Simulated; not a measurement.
# Tl2Bi2S3N, a composed functional: a self-consistent calculation at fixed positions

Program: an electronic-structure code (development build), plane waves with its own PAW datasets. The cell is a crystal's, with a point defect. It was generated, and needn't be a real material.

## Input

Lengths are in Å, energies in eV and positions fractional. Keys for the starting density, mixing and convergence are left out.

```yaml
crystal:
  lattice:
    - [5.801757, 3.260903, 0.04346]
    - [-1.984989, 3.34936, -0.022722]
    - [1.992703, 1.074298, 7.155457]
  atoms:
    - { symbol: Tl, position: [0.991764, 0.488279, 0.485566] }
    - { symbol: Tl, position: [0.53578, 0.030164, 0.470849] }
    - { symbol: Bi, position: [0.995875, 0.068641, 0.033801] }
    - { symbol: Bi, position: [0.550724, 0.556131, 0.968604] }
    - { symbol: S, position: [0.268048, 0.539795, 0.770485] }
    - { symbol: S, position: [0.751789, 0.030817, 0.76381] }
    - { symbol: "N", position: [0.274541, 0.986316, 0.234252] }
    - { symbol: S, position: [0.804374, 0.562538, 0.168754] }
kpoints:
  mp_grid: { grid: [3, 5, 3], shift: [0.5, 0.0, 0.5] }
magnetization:
  spin_polarized: false
scf:
  occupations: { method: fermi_dirac }
  lower_state_search: "off"
hamiltonian:
  pseudopotentials: { kind: paw }
  xc: { exchange: { rpbe: 0.87, slater: 0.13 }, correlation: lyp }
basis:
  ecutwfc: 420
```

## Result

- Free energy: -50543.3362 eV per cell, -6317.9170 eV per atom (its zero depends on the PAW datasets)
- Energy extrapolated to zero smearing: -50543.2609 eV per cell
- Valence electrons: 79
- k-points at the start of the run: 23
- Spin: not polarised

Electrons near each atom are the smooth valence density's integral over a sphere (radii in Å: Tl 1.40, Bi 1.40, S 1.32, N 1.02). The spheres may overlap, only waves up to 11 Å⁻¹ are summed, and the values aren't ionic charges.

| Atom | Electrons |
|---|---|
| Tl 1 | 11.20 |
| Tl 2 | 11.21 |
| Bi 3 | 12.91 |
| Bi 4 | 12.80 |
| S 5 | 5.27 |
| S 6 | 5.43 |
| N 7 | 4.36 |
| S 8 | 5.70 |

Long-wave Fourier components of the smooth valence density, as its integral over the cell times exp(-iG·r), in electrons:

| h k l | d, Å | Re | Im |
|---|---|---|---|
| 0 0 1 | 7.140 | 7.12 | -2.16 |
| 1 0 0 | 6.331 | 1.32 | 7.24 |
| 1 0 1 | 5.684 | 0.04 | -2.36 |
| 1 0 -1 | 4.146 | 1.72 | 6.35 |
| 0 1 0 | 3.892 | 0.20 | -1.01 |
| 1 0 2 | 3.623 | 1.82 | -2.43 |
| 0 0 2 | 3.570 | 20.2 | 1.95 |
| 0 1 -1 | 3.434 | -0.86 | 7.15 |
| 0 1 1 | 3.401 | -1.77 | -2.93 |
| 1 -1 0 | 3.343 | -0.55 | 4.00 |
| 2 0 1 | 3.293 | 1.39 | -3.81 |
| 1 1 0 | 3.289 | -0.41 | -6.64 |
| 1 -1 1 | 3.250 | 19.2 | 4.21 |
| 1 1 1 | 3.174 | 16.7 | -5.96 |

This state isn't known to be the ground state.
